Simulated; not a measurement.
# Rb4P6, PBE: a self-consistent calculation at fixed positions

Program: an electronic-structure code (development build), plane waves with its own PAW datasets. The cell is a slab in vacuum. It was generated, and needn't be a real material.

## Input

Lengths are in Å, energies in eV and positions fractional. Keys for the starting density, mixing and convergence are left out.

```yaml
crystal:
  lattice:
    - [6.728155, 0.0, 0.0]
    - [3.638632, 8.172895, 0.0]
    - [0.0, 0.0, 13.625815]
  atoms:
    - { symbol: Rb, position: [0.201587, 0.583177, 0.108623] }
    - { symbol: Rb, position: [0.630262, 0.733571, 0.332941] }
    - { symbol: P, position: [0.035966, 0.328256, 0.278991] }
    - { symbol: P, position: [0.141645, 0.07325, 0.345073] }
    - { symbol: P, position: [0.807267, 0.970201, 0.16815] }
    - { symbol: P, position: [0.688202, 0.19691, 0.110798] }
    - { symbol: P, position: [0.807266, 0.398116, 0.155076] }
    - { symbol: P, position: [0.04589, 0.909463, 0.290946] }
    - { symbol: Rb, position: [0.275183, 0.064088, 0.090246] }
    - { symbol: Rb, position: [0.584773, 0.234387, 0.358395] }
kpoints:
  mp_grid: { grid: [3, 3, 1], shift: [0.5, 0.0, 0.0] }
magnetization:
  spin_polarized: false
scf:
  occupations: { method: fermi_dirac }
  lower_state_search: "off"
hamiltonian:
  pseudopotentials: { kind: paw }
  xc: pbe
basis:
  ecutwfc: 420
```

## Result

- Free energy: -17606.3856 eV per cell, -1760.6386 eV per atom (its zero depends on the PAW datasets)
- Energy extrapolated to zero smearing: -17606.3791 eV per cell
- Valence electrons: 66
- k-points at the start of the run: 5
- Spin: not polarised

Electrons near each atom are the smooth valence density's integral over a sphere (radii in Å: Rb 1.40, P 1.39). The spheres may overlap, only waves up to 11 Å⁻¹ are summed, and the values aren't ionic charges.

| Atom | Electrons |
|---|---|
| Rb 1 | 7.44 |
| Rb 2 | 7.45 |
| P 3 | 4.55 |
| P 4 | 4.81 |
| P 5 | 4.82 |
| P 6 | 4.72 |
| P 7 | 4.50 |
| P 8 | 4.87 |
| Rb 9 | 7.46 |
| Rb 10 | 7.46 |

Long-wave Fourier components of the smooth valence density, as its integral over the cell times exp(-iG·r), in electrons:

| h k l | d, Å | Re | Im |
|---|---|---|---|
| 0 0 1 | 13.626 | 8.18 | -48.8 |
| 0 1 0 | 8.173 | 8.36 | -8.92 |
| 0 1 1 | 7.009 | -6.43 | -7.48 |
| 0 1 -1 | 7.009 | 4.69 | 4.17 |
| 0 0 2 | 6.813 | -12.9 | -4.53 |
| 1 1 0 | 6.293 | 2.99 | -1.09 |
| 1 0 0 | 6.146 | 1.79 | 1.16 |
| 1 1 1 | 5.713 | -0.87 | 0.94 |
| 1 1 -1 | 5.713 | 2.26 | 5.49 |
| 1 0 1 | 5.603 | 7.05 | -9.13 |
| 1 0 -1 | 5.603 | 0.72 | -4.04 |
| 0 1 2 | 5.233 | -2.54 | 1.76 |
| 0 1 -2 | 5.233 | 0.39 | -3.44 |
| 1 1 2 | 4.623 | 4.52 | 1.16 |

This state isn't known to be the ground state.
